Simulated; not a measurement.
# As4Pd2, a composed functional: a self-consistent calculation at fixed positions

Program: an electronic-structure code (development build), plane waves with its own PAW datasets. The cell is a known structure type with other elements put in, then strained and with its atoms displaced. It was generated, and needn't be a real material.

## Input

Lengths are in Å, energies in eV and positions fractional. Keys for the starting density, mixing and convergence are left out.

```yaml
crystal:
  lattice:
    - [0.029891, -0.018882, 5.281695]
    - [3.251926, -3.210317, 2.67078]
    - [3.184838, 3.17312, -2.634091]
  atoms:
    - { symbol: As, position: [0.670584, 0.500039, 0.799821] }
    - { symbol: As, position: [0.166765, 0.172363, 0.449942] }
    - { symbol: As, position: [0.300687, 0.535239, 0.110603] }
    - { symbol: As, position: [0.84279, 0.805815, 0.470302] }
    - { symbol: Pd, position: [0.258386, 0.975704, 0.99257] }
    - { symbol: Pd, position: [0.755304, 0.024666, 0.063628] }
kpoints:
  mp_grid: { grid: [5, 4, 4], shift: [0.5, 0.5, 0.5] }
magnetization:
  spin_polarized: false
scf:
  occupations: { method: fermi_dirac, width: 0.0621 }
  lower_state_search: "off"
hamiltonian:
  pseudopotentials: { kind: paw }
  xc: { exchange: rpbe, correlation: pbe }
basis:
  ecutwfc: 420
```

## Result

- Free energy: -33408.3023 eV per cell, -5568.0504 eV per atom (its zero depends on the PAW datasets)
- Energy extrapolated to zero smearing: -33408.2792 eV per cell
- Valence electrons: 96
- k-points at the start of the run: 40
- Spin: not polarised

Electrons near each atom are the smooth valence density's integral over a sphere (radii in Å: As 1.40, Pd 1.40). The spheres may overlap, only waves up to 11 Å⁻¹ are summed, and the values aren't ionic charges.

| Atom | Electrons |
|---|---|
| As 1 | 13.75 |
| As 2 | 13.91 |
| As 3 | 13.94 |
| As 4 | 13.92 |
| Pd 5 | 17.51 |
| Pd 6 | 17.56 |

Long-wave Fourier components of the smooth valence density, as the integral over the cell of the density times exp(-iG·r), in electrons:

| h k l | d, Å | Re | Im |
|---|---|---|---|
| 0 1 0 | 4.552 | 14.8 | 3.35 |
| 0 0 1 | 4.499 | 17.6 | -7.29 |
| 1 1 0 | 4.106 | 2.48 | -0.92 |
| 1 1 -1 | 4.079 | 2.03 | -0.24 |
| 1 0 -1 | 4.060 | -4.62 | -0.21 |
| 1 0 0 | 4.050 | 2.76 | -1.20 |
| 0 1 1 | 3.218 | 3.68 | -8.72 |
| 0 1 -1 | 3.182 | 4.43 | 10.7 |
| 2 1 -1 | 2.641 | 14.8 | -10.0 |
| 1 2 0 | 2.546 | -21.8 | -0.77 |
| 1 2 -1 | 2.531 | 24.0 | -4.64 |
| 1 1 1 | 2.521 | 32.6 | 5.46 |
| 1 -1 -1 | 2.518 | -34.9 | 5.84 |
| 1 -1 0 | 2.507 | 19.1 | -0.54 |

This state isn't known to be the ground state.
